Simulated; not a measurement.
# Tb4Sr4Sb4, r2SCAN: a self-consistent calculation at fixed positions

Program: an electronic-structure code (development build), plane waves with its own PAW datasets. The cell is a known structure type with other elements put in, at an estimated volume. It was generated, and needn't be a real material.

## Input

Lengths are in Å, energies in eV and positions fractional. Keys for the starting density, mixing and convergence are left out.

```yaml
crystal:
  lattice:
    - [8.58434, 0.0, 0.0]
    - [0.0, 5.140081, 0.0]
    - [0.0, 0.0, 9.023076]
  atoms:
    - { symbol: Tb, position: [0.0034, 0.25, 0.2909] }
    - { symbol: Tb, position: [0.4966, 0.75, 0.7909] }
    - { symbol: Tb, position: [0.5034, 0.25, 0.2091] }
    - { symbol: Tb, position: [0.9966, 0.75, 0.7091] }
    - { symbol: Sr, position: [0.339, 0.75, 0.4243] }
    - { symbol: Sr, position: [0.161, 0.25, 0.9243] }
    - { symbol: Sr, position: [0.839, 0.75, 0.0757] }
    - { symbol: Sr, position: [0.661, 0.25, 0.5757] }
    - { symbol: Sb, position: [0.2752, 0.25, 0.5927] }
    - { symbol: Sb, position: [0.2248, 0.75, 0.0927] }
    - { symbol: Sb, position: [0.7752, 0.25, 0.9073] }
    - { symbol: Sb, position: [0.7248, 0.75, 0.4073] }
kpoints:
  mp_grid: { grid: [2, 4, 2], shift: [0.5, 0.0, 0.0] }
magnetization:
  spin_polarized: false
scf:
  occupations: { method: gaussian, width: 0.1605 }
hamiltonian:
  pseudopotentials: { kind: paw }
  xc: r2scan
basis:
  ecutwfc: 500
```

## Result

- Free energy: -80028.7677 eV per cell, -6669.0640 eV per atom (its zero depends on the PAW datasets)
- Energy extrapolated to zero smearing: -80028.4896 eV per cell
- Valence electrons: 176
- k-points at the start of the run: 8 (the crystal's symmetry wasn't imposed)
- Spin: not polarised

Electrons near each atom are the smooth valence density's integral over a sphere (radii in Å: Tb 1.40, Sr 1.40, Sb 1.40). The spheres may overlap, only waves up to 11 Å⁻¹ are summed, and the values aren't ionic charges.

| Atom | Electrons |
|---|---|
| Tb 1 | 16.75 |
| Tb 2 | 16.75 |
| Tb 3 | 16.75 |
| Tb 4 | 16.75 |
| Sr 5 | 8.18 |
| Sr 6 | 8.18 |
| Sr 7 | 8.18 |
| Sr 8 | 8.18 |
| Sb 9 | 13.22 |
| Sb 10 | 13.22 |
| Sb 11 | 13.22 |
| Sb 12 | 13.22 |

Long-wave Fourier components of the smooth valence density, as its integral over the cell times exp(-iG·r), in electrons:

| h k l | d, Å | Re | Im |
|---|---|---|---|
| 1 0 1 | 6.219 | 5.28 | 0.00 |
| 1 0 -1 | 6.219 | 5.28 | 0.00 |
| 0 0 2 | 4.511 | -17.0 | 0.00 |
| 0 1 1 | 4.466 | -18.9 | 0.00 |
| 0 1 -1 | 4.466 | 18.9 | 0.00 |
| 2 0 0 | 4.292 | 2.82 | 0.00 |
| 1 0 2 | 3.994 | -22.4 | 0.00 |
| 1 0 -2 | 3.994 | 22.4 | 0.00 |
| 1 1 1 | 3.962 | 18.0 | 0.02 |
| 1 1 -1 | 3.962 | 18.0 | -0.02 |
| 1 -1 1 | 3.962 | -18.0 | 0.02 |
| 1 -1 -1 | 3.962 | -18.0 | -0.02 |
| 2 0 1 | 3.876 | 0.12 | 0.00 |
| 2 0 -1 | 3.876 | -0.12 | 0.00 |

This state isn't known to be the ground state.
